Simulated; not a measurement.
# Au3Cd3Ce3, PBE: a self-consistent calculation at fixed positions

Program: an electronic-structure code (development build), plane waves with its own PAW datasets. The cell is strained, with displaced atoms. It was generated, and needn't be a real material.

## Input

Lengths are in Å, energies in eV and positions fractional. Keys for the starting density, mixing and convergence are left out.

```yaml
crystal:
  lattice:
    - [7.956168, -0.004383, 0.002499]
    - [-3.981879, 6.865037, 0.027526]
    - [0.001309, 0.017401, 4.098974]
  atoms:
    - { symbol: Au, position: [0.99571, 0.001145, 0.988316] }
    - { symbol: Cd, position: [0.73808, 0.017387, 0.501305] }
    - { symbol: Cd, position: [0.294454, 0.272693, 0.448299] }
    - { symbol: Cd, position: [0.025177, 0.767191, 0.543787] }
    - { symbol: Au, position: [0.349461, 0.668472, 0.482925] }
    - { symbol: Au, position: [0.66119, 0.314081, 0.544587] }
    - { symbol: Ce, position: [0.408952, 0.985244, 0.03688] }
    - { symbol: Ce, position: [0.611329, 0.635986, 0.027377] }
    - { symbol: Ce, position: [0.990266, 0.386787, 0.02347] }
kpoints:
  mp_grid: { grid: [3, 3, 5], shift: [0.0, 0.0, 0.0] }
magnetization:
  spin_polarized: false
scf:
  occupations: { method: fermi_dirac }
  lower_state_search: "off"
hamiltonian:
  pseudopotentials: { kind: paw }
  xc: pbe
basis:
  ecutwfc: 420
```

## Result

- Free energy: -83942.5819 eV per cell, -9326.9535 eV per atom (its zero depends on the PAW datasets)
- Energy extrapolated to zero smearing: -83942.1972 eV per cell
- Valence electrons: 153
- k-points at the start of the run: 23
- Spin: not polarised

Electrons near each atom are the smooth valence density's integral over a sphere (radii in Å: Au 1.40, Cd 1.40, Ce 1.40). The spheres may overlap, only waves up to 11 Å⁻¹ are summed, and the values aren't ionic charges.

| Atom | Electrons |
|---|---|
| Au 1 | 17.88 |
| Cd 2 | 18.90 |
| Cd 3 | 18.78 |
| Cd 4 | 18.78 |
| Au 5 | 17.93 |
| Au 6 | 17.90 |
| Ce 7 | 9.32 |
| Ce 8 | 9.30 |
| Ce 9 | 9.27 |

Long-wave Fourier components of the smooth valence density, as its integral over the cell times exp(-iG·r), in electrons:

| h k l | d, Å | Re | Im |
|---|---|---|---|
| 1 -1 0 | 6.887 | 7.25 | 2.22 |
| 1 0 0 | 6.880 | 3.79 | 0.47 |
| 0 1 0 | 6.863 | 15.6 | -0.99 |
| 0 0 1 | 4.099 | -40.0 | -0.91 |
| 2 -1 0 | 3.978 | 9.85 | -23.5 |
| 1 -2 0 | 3.968 | 13.8 | 11.8 |
| 1 1 0 | 3.964 | 23.0 | 22.8 |
| 0 1 1 | 3.532 | 4.29 | 4.00 |
| 1 0 1 | 3.529 | 6.86 | 8.38 |
| 1 -1 -1 | 3.528 | 4.12 | 6.87 |
| 1 -1 1 | 3.517 | 19.3 | -2.27 |
| 1 0 -1 | 3.514 | 23.6 | -4.01 |
| 0 1 -1 | 3.506 | 11.7 | 1.11 |
| 2 -2 0 | 3.443 | -4.01 | -3.61 |

This state isn't known to be the ground state.
